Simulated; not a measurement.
# Pt8Dy4, a composed functional +U: a self-consistent calculation at fixed positions

Program: an electronic-structure code (development build), plane waves with its own PAW datasets. The cell is strained, with displaced atoms. It was generated, and needn't be a real material.

## Input

Lengths are in Å, energies in eV and positions fractional. Keys for the starting density, mixing and convergence are left out.

```yaml
crystal:
  lattice:
    - [-7.462544, 3.787033, 3.697973]
    - [3.828928, 0.017901, 3.875385]
    - [3.782636, 3.825569, 0.064193]
  atoms:
    - { symbol: Pt, position: [0.313126, 0.943601, 0.936916] }
    - { symbol: Pt, position: [0.814852, 0.437433, 0.439635] }
    - { symbol: Pt, position: [0.059185, 0.692136, 0.672349] }
    - { symbol: Pt, position: [0.560606, 0.174299, 0.197287] }
    - { symbol: Pt, position: [0.311766, 0.930563, 0.449462] }
    - { symbol: Pt, position: [0.813862, 0.432529, 0.950381] }
    - { symbol: Pt, position: [0.308229, 0.434815, 0.943148] }
    - { symbol: Pt, position: [0.815143, 0.945666, 0.442348] }
    - { symbol: Dy, position: [0.998837, 0.998197, 0.990255] }
    - { symbol: Dy, position: [0.500782, 0.503516, 0.503528] }
    - { symbol: Dy, position: [0.126618, 0.36678, 0.379432] }
    - { symbol: Dy, position: [0.62172, 0.865479, 0.874481] }
kpoints:
  mp_grid: { grid: [2, 4, 4], shift: [0.0, 0.5, 0.5] }
magnetization:
  spin_polarized: false
scf:
  occupations: { method: fermi_dirac }
hamiltonian:
  pseudopotentials: { kind: paw }
  xc: { exchange: pbe, correlation: lyp }
  hubbard:
    projectors: all-electron-ortho-atomic
    sites: [{ species: Dy, l: f, u_eff: 4.77 }]
basis:
  ecutwfc: 420
```

## Result

- Free energy: -142447.0326 eV per cell, -11870.5860 eV per atom (its zero depends on the PAW datasets)
- Energy extrapolated to zero smearing: -142446.8459 eV per cell
- Valence electrons: 224
- k-points at the start of the run: 16
- Spin: not polarised

Electrons near each atom are the smooth valence density's integral over a sphere (radii in Å: Pt 1.40, Dy 1.40). The spheres may overlap, only waves up to 11 Å⁻¹ are summed, and the values aren't ionic charges.

| Atom | Electrons |
|---|---|
| Pt 1 | 17.19 |
| Pt 2 | 17.20 |
| Pt 3 | 17.25 |
| Pt 4 | 17.23 |
| Pt 5 | 17.25 |
| Pt 6 | 17.22 |
| Pt 7 | 17.20 |
| Pt 8 | 17.23 |
| Dy 9 | 18.07 |
| Dy 10 | 18.06 |
| Dy 11 | 18.07 |
| Dy 12 | 18.06 |

Eigenvalues of the Hubbard occupation matrices (for one spin):

- Dy 9 4f: 0.00 0.00 0.93 0.99 0.99 0.99 0.99
- Dy 10 4f: 0.00 0.00 0.94 0.99 0.99 0.99 0.99
- Dy 11 4f: 0.00 0.00 0.94 0.98 0.99 0.99 0.99
- Dy 12 4f: 0.00 0.00 0.95 0.98 0.98 0.99 0.99

Long-wave Fourier components of the smooth valence density, as its integral over the cell times exp(-iG·r), in electrons:

| h k l | d, Å | Re | Im |
|---|---|---|---|
| 1 0 0 | 8.661 | 0.70 | -0.48 |
| 0 1 0 | 4.629 | 1.88 | 0.01 |
| 1 -1 -1 | 4.603 | 0.89 | -2.35 |
| 0 0 1 | 4.586 | -2.48 | 0.89 |
| 0 1 1 | 4.446 | -10.3 | -7.52 |
| 1 -1 0 | 4.418 | -8.03 | -6.96 |
| 1 0 -1 | 4.347 | -9.75 | -8.07 |
| 2 0 0 | 4.331 | -7.09 | 9.30 |
| 1 1 0 | 3.813 | -0.59 | -1.98 |
| 1 0 1 | 3.811 | 0.09 | 0.65 |
| 2 -1 -1 | 3.767 | 2.64 | 0.67 |
| 1 1 1 | 3.522 | -0.73 | -0.07 |
| 2 -1 0 | 3.482 | 0.51 | -2.41 |
| 2 0 -1 | 3.431 | -1.22 | 0.07 |

This state isn't known to be the ground state.
